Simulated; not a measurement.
# P6Pr2, r2SCAN: a self-consistent calculation at fixed positions

Program: an electronic-structure code (development build), plane waves with its own PAW datasets. The cell is a known structure type with other elements put in, at an estimated volume. It was generated, and needn't be a real material.

## Input

Lengths are in Å, energies in eV and positions fractional. Keys for the starting density, mixing and convergence are left out.

```yaml
crystal:
  lattice:
    - [3.784119, 0.0, 0.0]
    - [1.89206, -11.243088, 0.0]
    - [0.0, 0.0, -3.787593]
  atoms:
    - { symbol: P, position: [0.21162, 0.40856, 0.75] }
    - { symbol: P, position: [0.62018, 0.59144, 0.25] }
    - { symbol: P, position: [0.99251, 0.85998, 0.25] }
    - { symbol: P, position: [0.85249, 0.14002, 0.75] }
    - { symbol: Pr, position: [0.0891, 0.6618, 0.75] }
    - { symbol: Pr, position: [0.7509, 0.3382, 0.25] }
    - { symbol: P, position: [0.35113, 0.14054, 0.25] }
    - { symbol: P, position: [0.49167, 0.85946, 0.75] }
kpoints:
  mp_grid: { grid: [5, 2, 5], shift: [0.5, 0.0, 0.0] }
magnetization:
  spin_polarized: false
scf:
  occupations: { method: methfessel_paxton, width: 0.1853 }
  lower_state_search: standard
hamiltonian:
  pseudopotentials: { kind: paw }
  xc: r2scan
basis:
  ecutwfc: 500
```

## Result

- Free energy: -18453.4261 eV per cell, -2306.6783 eV per atom (its zero depends on the PAW datasets)
- Energy extrapolated to zero smearing: -18453.4438 eV per cell
- Valence electrons: 56
- k-points at the start of the run: 18
- Spin: not polarised

Electrons near each atom are the smooth valence density's integral over a sphere (radii in Å: P 1.39, Pr 1.40). The spheres may overlap, only waves up to 11 Å⁻¹ are summed, and the values aren't ionic charges.

| Atom | Electrons |
|---|---|
| P 1 | 4.57 |
| P 2 | 4.57 |
| P 3 | 4.23 |
| P 4 | 4.23 |
| Pr 5 | 10.55 |
| Pr 6 | 10.55 |
| P 7 | 4.23 |
| P 8 | 4.23 |

Long-wave Fourier components of the smooth valence density, as its integral over the cell times exp(-iG·r), in electrons:

| h k l | d, Å | Re | Im |
|---|---|---|---|
| 0 1 0 | 11.243 | -8.74 | 0.00 |
| 0 2 0 | 5.622 | -8.55 | 0.00 |
| 0 3 0 | 3.748 | 6.65 | 0.00 |
| 1 1 0 | 3.732 | 4.89 | 2.61 |
| 1 0 0 | 3.732 | 4.89 | 2.61 |
| 0 1 1 | 3.589 | -9.10 | 0.00 |
| 0 1 -1 | 3.589 | 9.10 | 0.00 |
| 1 2 0 | 3.378 | -8.31 | -4.47 |
| 1 -1 0 | 3.378 | -8.31 | -4.47 |
| 0 2 1 | 3.141 | 6.89 | 0.00 |
| 0 2 -1 | 3.141 | -6.89 | 0.00 |
| 1 3 0 | 2.896 | 2.32 | 1.19 |
| 1 -2 0 | 2.896 | 2.32 | 1.19 |
| 0 4 0 | 2.811 | -13.0 | 0.00 |

This state isn't known to be the ground state.
